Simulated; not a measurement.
# Ag2As2N2H6, a composed functional: a self-consistent calculation at fixed positions

Program: an electronic-structure code (development build), plane waves with its own PAW datasets. The cell is a known structure type with other elements put in, then strained and with its atoms displaced. It was generated, and needn't be a real material.

## Input

Lengths are in Å, energies in eV and positions fractional. Keys for the starting density, mixing and convergence are left out.

```yaml
crystal:
  lattice:
    - [4.157551, -0.09052, 0.063957]
    - [-0.126786, 5.713316, -0.045426]
    - [-0.77846, -0.032637, 6.522294]
  atoms:
    - { symbol: Ag, position: [0.681332, 0.252937, 0.042895] }
    - { symbol: Ag, position: [0.320235, 0.743564, 0.971553] }
    - { symbol: As, position: [0.041536, 0.231809, 0.778754] }
    - { symbol: As, position: [0.953861, 0.761883, 0.244227] }
    - { symbol: "N", position: [0.470776, 0.256563, 0.319842] }
    - { symbol: "N", position: [0.534282, 0.786707, 0.682688] }
    - { symbol: H, position: [0.625372, 0.231244, 0.456329] }
    - { symbol: H, position: [0.39412, 0.745031, 0.571966] }
    - { symbol: H, position: [0.355011, 0.420641, 0.323285] }
    - { symbol: H, position: [0.664978, 0.908297, 0.675599] }
    - { symbol: H, position: [0.665708, 0.591936, 0.684728] }
    - { symbol: H, position: [0.337987, 0.117365, 0.329174] }
kpoints:
  mp_grid: { grid: [4, 3, 3], shift: [0.0, 0.0, 0.0] }
magnetization:
  spin_polarized: false
scf:
  occupations: { method: fermi_dirac }
  lower_state_search: "off"
hamiltonian:
  pseudopotentials: { kind: paw }
  xc: { exchange: r2scan, correlation: pbesol }
basis:
  ecutwfc: 500
```

## Result

- Free energy: -25830.5823 eV per cell, -2152.5485 eV per atom (its zero depends on the PAW datasets)
- Energy extrapolated to zero smearing: -25830.5260 eV per cell
- Valence electrons: 84
- k-points at the start of the run: 19
- Spin: not polarised

Electrons near each atom are the smooth valence density's integral over a sphere (radii in Å: Ag 1.40, As 1.40, N 1.02, H 0.66). The spheres may overlap, only waves up to 11 Å⁻¹ are summed, and the values aren't ionic charges.

| Atom | Electrons |
|---|---|
| Ag 1 | 18.12 |
| Ag 2 | 18.03 |
| As 3 | 13.84 |
| As 4 | 13.79 |
| N 5 | 5.51 |
| N 6 | 5.59 |
| H 7 | 0.88 |
| H 8 | 1.21 |
| H 9 | 0.86 |
| H 10 | 1.30 |
| H 11 | 0.63 |
| H 12 | 1.09 |

Long-wave Fourier components of the smooth valence density, as the integral over the cell of the density times exp(-iG·r), in electrons:

| h k l | d, Å | Re | Im |
|---|---|---|---|
| 0 0 1 | 6.533 | 29.6 | -1.52 |
| 0 1 0 | 5.709 | 2.33 | -0.11 |
| 0 1 -1 | 4.331 | -8.63 | -2.73 |
| 0 1 1 | 4.267 | 6.58 | 0.28 |
| 1 0 0 | 4.133 | -0.51 | 0.65 |
| 1 0 -1 | 3.668 | -13.5 | -1.08 |
| 1 -1 0 | 3.422 | -15.5 | 0.56 |
| 1 0 1 | 3.340 | 3.89 | -0.34 |
| 1 1 0 | 3.278 | 18.3 | 0.37 |
| 0 0 2 | 3.267 | -1.71 | 0.74 |
| 1 -1 -1 | 3.132 | 6.91 | 1.55 |
| 1 1 -1 | 3.042 | -5.76 | -0.37 |
| 1 -1 1 | 2.940 | -48.7 | 1.96 |
| 0 2 0 | 2.854 | -50.1 | 0.27 |

This state isn't known to be the ground state.
